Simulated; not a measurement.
# La4I2Ni4, a composed functional: a self-consistent calculation at fixed positions

Program: an electronic-structure code (development build), plane waves with its own PAW datasets. The cell is a known structure type with other elements put in, then strained and with its atoms displaced. It was generated, and needn't be a real material.

## Input

Lengths are in Å, energies in eV and positions fractional. Keys for the starting density, mixing and convergence are left out.

```yaml
crystal:
  lattice:
    - [4.111958, 0.059549, -0.053528]
    - [-2.004408, 3.565293, 0.010958]
    - [-0.234732, -0.080034, 18.405207]
  atoms:
    - { symbol: La, position: [0.010267, 0.989528, 0.393099] }
    - { symbol: La, position: [0.003106, 0.006153, 0.892057] }
    - { symbol: La, position: [0.99757, 0.004014, 0.108039] }
    - { symbol: La, position: [0.984905, 0.986738, 0.608759] }
    - { symbol: I, position: [0.664384, 0.330066, 0.25019] }
    - { symbol: I, position: [0.312788, 0.657115, 0.751042] }
    - { symbol: Ni, position: [0.661875, 0.326161, 0.503843] }
    - { symbol: Ni, position: [0.32409, 0.668438, 0.003605] }
    - { symbol: Ni, position: [0.660836, 0.329434, 0.997106] }
    - { symbol: Ni, position: [0.333457, 0.670413, 0.498436] }
kpoints:
  mp_grid: { grid: [5, 5, 1], shift: [0.5, 0.0, 0.5] }
magnetization:
  spin_polarized: false
scf:
  occupations: { method: cold, width: 0.0443 }
  lower_state_search: "off"
hamiltonian:
  pseudopotentials: { kind: paw }
  xc: { exchange: slater, correlation: lyp }
basis:
  ecutwfc: 420
```

## Result

- Free energy: -61584.3588 eV per cell, -6158.4359 eV per atom (its zero depends on the PAW datasets)
- Energy extrapolated to zero smearing: -61584.3576 eV per cell
- Valence electrons: 150
- k-points at the start of the run: 13
- Spin: not polarised

Electrons near each atom are the smooth valence density's integral over a sphere (radii in Å: La 1.40, I 1.40, Ni 1.38). The spheres may overlap, only waves up to 11 Å⁻¹ are summed, and the values aren't ionic charges.

| Atom | Electrons |
|---|---|
| La 1 | 8.18 |
| La 2 | 8.18 |
| La 3 | 8.18 |
| La 4 | 8.18 |
| I 5 | 15.07 |
| I 6 | 15.08 |
| Ni 7 | 17.67 |
| Ni 8 | 17.66 |
| Ni 9 | 17.66 |
| Ni 10 | 17.67 |

Long-wave Fourier components of the smooth valence density, as its integral over the cell times exp(-iG·r), in electrons:

| h k l | d, Å | Re | Im |
|---|---|---|---|
| 0 0 1 | 18.400 | 0.08 | 0.27 |
| 0 0 2 | 9.200 | 46.3 | -0.46 |
| 0 0 3 | 6.133 | -0.30 | 0.38 |
| 0 0 4 | 4.600 | 65.3 | -1.30 |
| 0 0 5 | 3.680 | 0.29 | 0.42 |
| 1 0 0 | 3.613 | -19.2 | -1.53 |
| 0 1 0 | 3.594 | -19.3 | -0.29 |
| 1 0 -1 | 3.563 | -18.5 | -2.09 |
| 0 1 -1 | 3.533 | 18.2 | 0.08 |
| 1 0 1 | 3.527 | 19.7 | 0.73 |
| 1 -1 0 | 3.524 | -22.4 | -1.37 |
| 0 1 1 | 3.522 | -19.0 | -1.53 |
| 1 -1 -1 | 3.473 | 18.3 | 0.79 |
| 1 -1 1 | 3.450 | -18.7 | -0.38 |

This state isn't known to be the ground state.
